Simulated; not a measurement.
# Nd2Ga4, PBE: a self-consistent calculation at fixed positions

Program: an electronic-structure code (development build), plane waves with its own PAW datasets. The cell is a known structure type with other elements put in, then strained and with its atoms displaced. It was generated, and needn't be a real material.

## Input

Lengths are in Å, energies in eV and positions fractional. Keys for the starting density, mixing and convergence are left out.

```yaml
crystal:
  lattice:
    - [4.039897, 0.011206, -0.012466]
    - [1.997913, -7.905856, 0.004119]
    - [0.01204, 0.005085, -3.887021]
  atoms:
    - { symbol: Nd, position: [0.099623, 0.799202, 0.744076] }
    - { symbol: Nd, position: [0.92423, 0.209159, 0.235918] }
    - { symbol: Ga, position: [0.748928, 0.504785, 0.735735] }
    - { symbol: Ga, position: [0.249802, 0.497509, 0.253911] }
    - { symbol: Ga, position: [0.455284, 0.093892, 0.73546] }
    - { symbol: Ga, position: [0.561813, 0.894913, 0.249364] }
kpoints:
  mp_grid: { grid: [5, 3, 5], shift: [0.0, 0.5, 0.0] }
magnetization:
  spin_polarized: false
scf:
  occupations: { method: fermi_dirac }
  lower_state_search: "off"
hamiltonian:
  pseudopotentials: { kind: paw }
  xc: pbe
basis:
  ecutwfc: 420
```

## Result

- Free energy: -29792.3624 eV per cell, -4965.3937 eV per atom (its zero depends on the PAW datasets)
- Energy extrapolated to zero smearing: -29791.8252 eV per cell
- Valence electrons: 80
- k-points at the start of the run: 38
- Spin: not polarised

Electrons near each atom are the smooth valence density's integral over a sphere (radii in Å: Nd 1.40, Ga 1.40). The spheres may overlap, only waves up to 11 Å⁻¹ are summed, and the values aren't ionic charges.

| Atom | Electrons |
|---|---|
| Nd 1 | 11.65 |
| Nd 2 | 11.64 |
| Ga 3 | 11.97 |
| Ga 4 | 11.99 |
| Ga 5 | 12.32 |
| Ga 6 | 12.32 |

Long-wave Fourier components of the smooth valence density, as its integral over the cell times exp(-iG·r), in electrons:

| h k l | d, Å | Re | Im |
|---|---|---|---|
| 0 1 0 | 7.911 | 2.32 | 0.70 |
| 0 2 0 | 3.956 | 12.4 | 0.96 |
| 1 0 0 | 3.919 | -4.84 | -0.07 |
| 1 1 0 | 3.909 | -7.48 | -0.94 |
| 0 0 1 | 3.887 | -1.65 | -0.05 |
| 0 1 -1 | 3.492 | 4.27 | -1.26 |
| 0 1 1 | 3.485 | -3.27 | 0.38 |
| 1 -1 0 | 3.216 | -13.9 | 1.15 |
| 1 2 0 | 3.199 | -16.7 | 0.58 |
| 0 2 -1 | 2.776 | -12.5 | -0.99 |
| 1 0 1 | 2.769 | -4.49 | -0.76 |
| 0 2 1 | 2.769 | 9.40 | 1.84 |
| 1 1 1 | 2.764 | 5.45 | 0.67 |
| 1 0 -1 | 2.751 | 6.51 | 0.83 |

This state isn't known to be the ground state.
